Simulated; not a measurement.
# MgI2AuGd2Zn4Al6, r2SCAN: a self-consistent calculation at fixed positions

Program: an electronic-structure code (development build), plane waves with its own PAW datasets. The cell is a stack of two films. It was generated, and needn't be a real material.

## Input

Lengths are in Å, energies in eV and positions fractional. Keys for the starting density, mixing and convergence are left out.

```yaml
crystal:
  lattice:
    - [4.029324, -0.034265, -0.012582]
    - [-2.044336, 3.552336, -0.006632]
    - [-0.073123, -0.086722, 23.918259]
  atoms:
    - { symbol: Mg, position: [0.110988, 0.34131, 0.03395] }
    - { symbol: I, position: [0.460868, 0.970937, 0.106814] }
    - { symbol: I, position: [0.825696, 0.690821, 0.251541] }
    - { symbol: Au, position: [0.462929, 0.628856, 0.639887] }
    - { symbol: Gd, position: [0.836664, 0.228725, 0.850563] }
    - { symbol: Gd, position: [0.188946, 0.016663, 0.424171] }
    - { symbol: Zn, position: [0.386723, 0.530779, 0.91984] }
    - { symbol: Zn, position: [0.461313, 0.726883, 0.360962] }
    - { symbol: Zn, position: [0.128595, 0.991773, 0.784563] }
    - { symbol: Zn, position: [0.789438, 0.2707, 0.495159] }
    - { symbol: Al, position: [0.119589, 0.897943, 0.95342] }
    - { symbol: Al, position: [0.785941, 0.284323, 0.33261] }
    - { symbol: Al, position: [0.173386, 0.0118, 0.673573] }
    - { symbol: Al, position: [0.819153, 0.242262, 0.618569] }
    - { symbol: Al, position: [0.504622, 0.624122, 0.752676] }
    - { symbol: Al, position: [0.430224, 0.553443, 0.526491] }
kpoints:
  mp_grid: { grid: [5, 5, 1], shift: [0.5, 0.0, 0.0] }
magnetization:
  spin_polarized: false
scf:
  occupations: { method: fermi_dirac }
  lower_state_search: standard
hamiltonian:
  pseudopotentials: { kind: paw }
  xc: r2scan
basis:
  ecutwfc: 500
```

## Result

- Free energy: -65366.9930 eV per cell, -4085.4371 eV per atom (its zero depends on the PAW datasets)
- Energy extrapolated to zero smearing: -65366.8017 eV per cell
- Valence electrons: 165
- k-points at the start of the run: 13
- Spin: not polarised

Electrons near each atom are the smooth valence density's integral over a sphere (radii in Å: Mg 1.40, I 1.40, Au 1.40, Gd 1.40, Zn 1.40, Al 1.40). The spheres may overlap, only waves up to 11 Å⁻¹ are summed, and the values aren't ionic charges.

| Atom | Electrons |
|---|---|
| Mg 1 | 8.84 |
| I 2 | 15.15 |
| I 3 | 15.15 |
| Au 4 | 18.54 |
| Gd 5 | 16.04 |
| Gd 6 | 16.02 |
| Zn 7 | 11.63 |
| Zn 8 | 11.79 |
| Zn 9 | 11.80 |
| Zn 10 | 11.62 |
| Al 11 | 2.15 |
| Al 12 | 2.42 |
| Al 13 | 2.57 |
| Al 14 | 2.75 |
| Al 15 | 2.22 |
| Al 16 | 2.12 |

Long-wave Fourier components of the smooth valence density, as its integral over the cell times exp(-iG·r), in electrons:

| h k l | d, Å | Re | Im |
|---|---|---|---|
| 0 0 1 | 23.917 | -6.16 | 5.49 |
| 0 0 2 | 11.959 | 2.17 | 18.0 |
| 0 0 3 | 7.973 | -3.37 | -8.70 |
| 0 0 4 | 5.979 | -22.1 | -2.49 |
| 0 0 5 | 4.784 | -2.16 | -33.9 |
| 0 0 6 | 3.986 | -8.92 | 15.7 |
| 0 1 0 | 3.535 | 5.12 | 4.77 |
| 1 -1 0 | 3.526 | 2.01 | 17.0 |
| 0 1 -1 | 3.501 | -18.2 | -3.29 |
| 0 1 1 | 3.493 | 15.0 | -17.3 |
| 1 -1 -1 | 3.489 | 10.3 | 4.29 |
| 1 -1 1 | 3.487 | -23.2 | 15.2 |
| 1 0 0 | 3.475 | -9.59 | -7.59 |
| 1 0 -1 | 3.443 | -1.07 | -7.09 |

This state isn't known to be the ground state.
